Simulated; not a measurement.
# Tl2S4Al2, a composed functional: a self-consistent calculation at fixed positions

Program: an electronic-structure code (development build), plane waves with its own PAW datasets. The cell is a known structure type with other elements put in, at an estimated volume. It was generated, and needn't be a real material.

## Input

Lengths are in Å, energies in eV and positions fractional. Keys for the starting density, mixing and convergence are left out.

```yaml
crystal:
  lattice:
    - [0.0, 0.0, 6.180806]
    - [3.972817, -3.972817, 3.090403]
    - [3.972817, 3.972817, -3.090403]
  atoms:
    - { symbol: Tl, position: [0.25, 0.0, 0.0] }
    - { symbol: Tl, position: [0.75, 0.0, 0.0] }
    - { symbol: S, position: [0.6667, 0.5, 0.8334] }
    - { symbol: S, position: [0.1667, 0.1666, 0.5] }
    - { symbol: S, position: [0.3333, 0.5, 0.1666] }
    - { symbol: S, position: [0.8333, 0.8334, 0.5] }
    - { symbol: Al, position: [0.75, 0.5, 0.5] }
    - { symbol: Al, position: [0.25, 0.5, 0.5] }
kpoints:
  mp_grid: { grid: [4, 3, 3], shift: [0.5, 0.5, 0.5] }
magnetization:
  spin_polarized: false
scf:
  occupations: { method: fermi_dirac }
  lower_state_search: "off"
hamiltonian:
  pseudopotentials: { kind: paw }
  xc: { exchange: { slater: 0.82, rpw86: 0.18 }, correlation: lyp }
basis:
  ecutwfc: 420
```

## Result

- Free energy: -26728.3433 eV per cell, -3341.0429 eV per atom (its zero depends on the PAW datasets)
- Energy extrapolated to zero smearing: -26728.3429 eV per cell
- Valence electrons: 56
- k-points at the start of the run: 12
- Spin: not polarised

Electrons near each atom are the smooth valence density's integral over a sphere (radii in Å: Tl 1.40, S 1.32, Al 1.40). The spheres may overlap, only waves up to 11 Å⁻¹ are summed, and the values aren't ionic charges.

| Atom | Electrons |
|---|---|
| Tl 1 | 11.17 |
| Tl 2 | 11.17 |
| S 3 | 5.22 |
| S 4 | 5.22 |
| S 5 | 5.22 |
| S 6 | 5.22 |
| Al 7 | 2.05 |
| Al 8 | 2.05 |

Long-wave Fourier components of the smooth valence density, as the integral over the cell of the density times exp(-iG·r), in electrons:

| h k l | d, Å | Re | Im |
|---|---|---|---|
| 0 0 1 | 5.618 | 12.7 | 0.00 |
| 0 1 0 | 5.618 | 12.7 | 0.00 |
| 0 1 1 | 3.973 | 12.1 | 0.00 |
| 0 1 -1 | 3.973 | 12.1 | 0.00 |
| 2 1 -1 | 3.090 | -3.99 | 0.00 |
| 1 0 1 | 3.081 | -8.28 | 0.00 |
| 1 0 -2 | 3.081 | 8.28 | 0.00 |
| 1 1 1 | 3.081 | 8.28 | 0.00 |
| 1 1 -2 | 3.081 | -8.28 | 0.00 |
| 1 2 0 | 3.081 | -8.28 | 0.00 |
| 1 2 -1 | 3.081 | 8.28 | 0.00 |
| 1 -1 0 | 3.081 | 8.28 | 0.00 |
| 1 -1 -1 | 3.081 | -8.28 | 0.00 |
| 0 0 2 | 2.809 | 15.5 | 0.00 |

This state isn't known to be the ground state.
